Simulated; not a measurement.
# Tl2Au6Rb4C8H8, r2SCAN: a self-consistent calculation at fixed positions

Program: an electronic-structure code (development build), plane waves with its own PAW datasets. The cell is a stack of two films. It was generated, and needn't be a real material.

## Input

Lengths are in Å, energies in eV and positions fractional. Keys for the starting density, mixing and convergence are left out.

```yaml
crystal:
  lattice:
    - [5.800208, 0.01707, -0.010002]
    - [-0.025652, -8.550084, -0.009859]
    - [-0.019282, 0.012647, 11.157183]
  atoms:
    - { symbol: Tl, position: [0.05692, 0.708525, 0.50679] }
    - { symbol: Tl, position: [0.566287, 0.552578, 0.503885] }
    - { symbol: Au, position: [0.073839, 0.932053, 0.32864] }
    - { symbol: Au, position: [0.0357, 0.922247, 0.085279] }
    - { symbol: Au, position: [0.519929, 0.36114, 0.084698] }
    - { symbol: Au, position: [0.548609, 0.36666, 0.332614] }
    - { symbol: Au, position: [0.81404, 0.13242, 0.203266] }
    - { symbol: Au, position: [0.310317, 0.140094, 0.208292] }
    - { symbol: Rb, position: [0.042895, 0.509133, 0.205753] }
    - { symbol: Rb, position: [0.54787, 0.761452, 0.213575] }
    - { symbol: Rb, position: [0.057274, 0.250571, 0.491973] }
    - { symbol: Rb, position: [0.549014, 0.005687, 0.497971] }
    - { symbol: C, position: [0.513907, 0.275853, 0.640511] }
    - { symbol: C, position: [0.35894, 0.214988, 0.982709] }
    - { symbol: C, position: [0.876279, 0.568844, 0.778255] }
    - { symbol: C, position: [0.983034, 0.008675, 0.741257] }
    - { symbol: C, position: [0.369844, 0.7677, 0.927839] }
    - { symbol: C, position: [0.484876, 0.310155, 0.970467] }
    - { symbol: C, position: [0.982727, 0.460935, 0.783695] }
    - { symbol: C, position: [0.87659, 0.006008, 0.823597] }
    - { symbol: H, position: [0.596478, 0.248142, 0.70589] }
    - { symbol: H, position: [0.285832, 0.101659, 0.963297] }
    - { symbol: H, position: [0.770907, 0.658086, 0.784703] }
    - { symbol: H, position: [0.087727, 0.999716, 0.672528] }
    - { symbol: H, position: [0.272008, 0.758161, 0.863057] }
    - { symbol: H, position: [0.562803, 0.41134, 0.979198] }
    - { symbol: H, position: [0.068878, 0.36986, 0.786341] }
    - { symbol: H, position: [0.777397, 0.008947, 0.892453] }
kpoints:
  mp_grid: { grid: [3, 2, 2], shift: [0.0, 0.0, 0.0] }
magnetization:
  spin_polarized: false
scf:
  occupations: { method: fermi_dirac }
  lower_state_search: "off"
hamiltonian:
  pseudopotentials: { kind: paw }
  xc: r2scan
basis:
  ecutwfc: 500
```

## Result

- Free energy: -117110.3202 eV per cell, -4182.5114 eV per atom (its zero depends on the PAW datasets)
- Energy extrapolated to zero smearing: -117110.1480 eV per cell
- Valence electrons: 216
- k-points at the start of the run: 8
- Spin: not polarised

Electrons near each atom are the smooth valence density's integral over a sphere (radii in Å: Tl 1.40, Au 1.40, Rb 1.40, C 1.06, H 0.66). The spheres may overlap, only waves up to 11 Å⁻¹ are summed, and the values aren't ionic charges.

| Atom | Electrons |
|---|---|
| Tl 1 | 11.28 |
| Tl 2 | 11.37 |
| Au 3 | 18.00 |
| Au 4 | 17.85 |
| Au 5 | 19.91 |
| Au 6 | 17.99 |
| Au 7 | 17.92 |
| Au 8 | 17.99 |
| Rb 9 | 7.48 |
| Rb 10 | 7.48 |
| Rb 11 | 7.48 |
| Rb 12 | 7.49 |
| C 13 | 3.72 |
| C 14 | 5.12 |
| C 15 | 4.86 |
| C 16 | 4.90 |
| C 17 | 3.58 |
| C 18 | 7.53 |
| C 19 | 4.93 |
| C 20 | 4.89 |
| H 21 | 1.16 |
| H 22 | 0.84 |
| H 23 | 0.98 |
| H 24 | 0.99 |
| H 25 | 1.14 |
| H 26 | 1.47 |
| H 27 | 1.07 |
| H 28 | 1.01 |

Long-wave Fourier components of the smooth valence density, as its integral over the cell times exp(-iG·r), in electrons:

| h k l | d, Å | Re | Im |
|---|---|---|---|
| 0 0 1 | 11.157 | 1.20 | -75.6 |
| 0 1 0 | 8.550 | 18.6 | -30.3 |
| 0 1 -1 | 6.794 | 36.1 | 6.89 |
| 0 1 1 | 6.779 | -10.5 | -36.3 |
| 1 0 0 | 5.800 | -0.56 | -3.42 |
| 0 0 2 | 5.579 | -11.5 | -17.0 |
| 1 0 -1 | 5.154 | 4.32 | -11.8 |
| 1 0 1 | 5.139 | -10.1 | 3.40 |
| 1 -1 0 | 4.813 | 35.9 | -50.8 |
| 1 1 0 | 4.787 | 48.4 | 23.0 |
| 0 1 -2 | 4.677 | -5.57 | 23.4 |
| 0 1 2 | 4.667 | -29.7 | 9.69 |
| 1 -1 -1 | 4.422 | 31.5 | 15.6 |
| 1 -1 1 | 4.417 | -14.3 | -24.4 |

This state isn't known to be the ground state.
